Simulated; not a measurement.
# Li2Mn2O4, r2SCAN: a self-consistent calculation at fixed positions

Program: an electronic-structure code (development build), plane waves with its own PAW datasets. The cell matches entry 1514015 of the Crystallography Open Database, at 0.979 times its volume per atom.

## Input

Lengths are in Å, energies in eV and positions fractional. Keys for the starting density, mixing and convergence are left out.

```yaml
crystal:
  lattice:
    - [4.54641175, 0.0, 0.0]
    - [0.0, 5.71341841, 0.0]
    - [0.0, 0.0, 2.79029258]
  atoms:
    - { symbol: Li, position: [0.25, 0.111, 0.25] }
    - { symbol: Li, position: [0.75, 0.889, 0.75] }
    - { symbol: Mn, position: [0.25, 0.6324, 0.25] }
    - { symbol: Mn, position: [0.75, 0.3676, 0.75] }
    - { symbol: O, position: [0.75, 0.1406, 0.25] }
    - { symbol: O, position: [0.25, 0.8594, 0.75] }
    - { symbol: O, position: [0.75, 0.5993, 0.25] }
    - { symbol: O, position: [0.25, 0.4007, 0.75] }
kpoints:
  mp_grid: { grid: [4, 3, 6], shift: [0.5, 0.5, 0.0] }
magnetization:
  spin_polarized: false
scf:
  occupations: { method: gaussian, width: 0.1528 }
  lower_state_search: "off"
hamiltonian:
  pseudopotentials: { kind: paw }
  xc: r2scan
basis:
  ecutwfc: 500
```

## Result

- Free energy: -10494.6844 eV per cell, -1311.8356 eV per atom (its zero depends on the PAW datasets)
- Energy extrapolated to zero smearing: -10494.6296 eV per cell
- Valence electrons: 60
- k-points at the start of the run: 16
- Spin: not polarised

Electrons near each atom are the smooth valence density's integral over a sphere (radii in Å: Li 1.40, Mn 1.40, O 0.95). The spheres may overlap, only waves up to 11 Å⁻¹ are summed, and the values aren't ionic charges.

| Atom | Electrons |
|---|---|
| Li 1 | 3.33 |
| Li 2 | 3.33 |
| Mn 3 | 15.33 |
| Mn 4 | 15.33 |
| O 5 | 5.75 |
| O 6 | 5.75 |
| O 7 | 5.73 |
| O 8 | 5.73 |

Long-wave Fourier components of the smooth valence density, as its integral over the cell times exp(-iG·r), in electrons:

| h k l | d, Å | Re | Im |
|---|---|---|---|
| 0 1 0 | 5.713 | -15.9 | 0.00 |
| 1 1 0 | 3.558 | 15.9 | 0.00 |
| 1 -1 0 | 3.558 | -15.9 | 0.00 |
| 0 2 0 | 2.857 | -0.15 | 0.00 |
| 0 1 1 | 2.507 | 9.80 | 0.00 |
| 0 1 -1 | 2.507 | -9.80 | 0.00 |
| 1 2 0 | 2.419 | -6.36 | 0.00 |
| 1 -2 0 | 2.419 | 6.36 | 0.00 |
| 1 0 1 | 2.378 | -5.96 | 0.00 |
| 1 0 -1 | 2.378 | 5.96 | 0.00 |
| 2 0 0 | 2.273 | -34.3 | 0.00 |
| 1 1 1 | 2.196 | 7.48 | 0.00 |
| 1 1 -1 | 2.196 | -7.48 | 0.00 |
| 1 -1 1 | 2.196 | 7.48 | 0.00 |

This state isn't known to be the ground state.
